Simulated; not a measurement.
# Zn2Na2Sb2, r2SCAN: a self-consistent calculation at fixed positions

Program: an electronic-structure code (development build), plane waves with its own PAW datasets. The cell is strained, with displaced atoms. It was generated, and needn't be a real material.

## Input

Lengths are in Å, energies in eV and positions fractional. Keys for the starting density, mixing and convergence are left out.

```yaml
crystal:
  lattice:
    - [4.403125, -0.016473, 0.017453]
    - [-0.016473, 4.383682, -0.001256]
    - [0.029443, -0.002118, 7.373217]
  atoms:
    - { symbol: Zn, position: [0.755981, 0.268123, 0.504268] }
    - { symbol: Zn, position: [0.308651, 0.793393, 0.524689] }
    - { symbol: Na, position: [0.278121, 0.247423, 0.166123] }
    - { symbol: Na, position: [0.791032, 0.758947, 0.862633] }
    - { symbol: Sb, position: [0.219171, 0.297459, 0.720017] }
    - { symbol: Sb, position: [0.688206, 0.742652, 0.293431] }
kpoints:
  mp_grid: { grid: [4, 4, 3], shift: [0.5, 0.5, 0.5] }
magnetization:
  spin_polarized: false
scf:
  occupations: { method: gaussian, width: 0.0405 }
  lower_state_search: "off"
hamiltonian:
  pseudopotentials: { kind: paw }
  xc: r2scan
basis:
  ecutwfc: 500
```

## Result

- Free energy: -22628.7964 eV per cell, -3771.4661 eV per atom (its zero depends on the PAW datasets)
- Energy extrapolated to zero smearing: -22628.7964 eV per cell
- Valence electrons: 72
- k-points at the start of the run: 24
- Spin: not polarised

Electrons near each atom are the smooth valence density's integral over a sphere (radii in Å: Zn 1.40, Na 1.40, Sb 1.40). The spheres may overlap, only waves up to 11 Å⁻¹ are summed, and the values aren't ionic charges.

| Atom | Electrons |
|---|---|
| Zn 1 | 11.28 |
| Zn 2 | 11.40 |
| Na 3 | 8.25 |
| Na 4 | 8.24 |
| Sb 5 | 13.31 |
| Sb 6 | 13.34 |

Long-wave Fourier components of the smooth valence density, as the integral over the cell of the density times exp(-iG·r), in electrons:

| h k l | d, Å | Re | Im |
|---|---|---|---|
| 0 0 1 | 7.373 | -18.8 | 1.38 |
| 1 0 0 | 4.403 | -4.76 | -0.12 |
| 0 1 0 | 4.384 | -1.82 | 0.19 |
| 1 0 1 | 3.793 | 13.6 | 7.41 |
| 0 1 -1 | 3.769 | -7.70 | 2.51 |
| 0 1 1 | 3.767 | 6.90 | -1.54 |
| 1 0 -1 | 3.767 | -5.07 | -8.35 |
| 0 0 2 | 3.687 | -5.16 | -0.89 |
| 1 -1 0 | 3.118 | 12.8 | 5.00 |
| 1 1 0 | 3.095 | -15.0 | -6.21 |
| 1 -1 1 | 2.878 | 18.7 | -5.69 |
| 1 -1 -1 | 2.866 | 21.5 | -0.63 |
| 1 1 1 | 2.859 | -22.4 | 9.92 |
| 1 1 -1 | 2.848 | -14.0 | 7.53 |

This state isn't known to be the ground state.
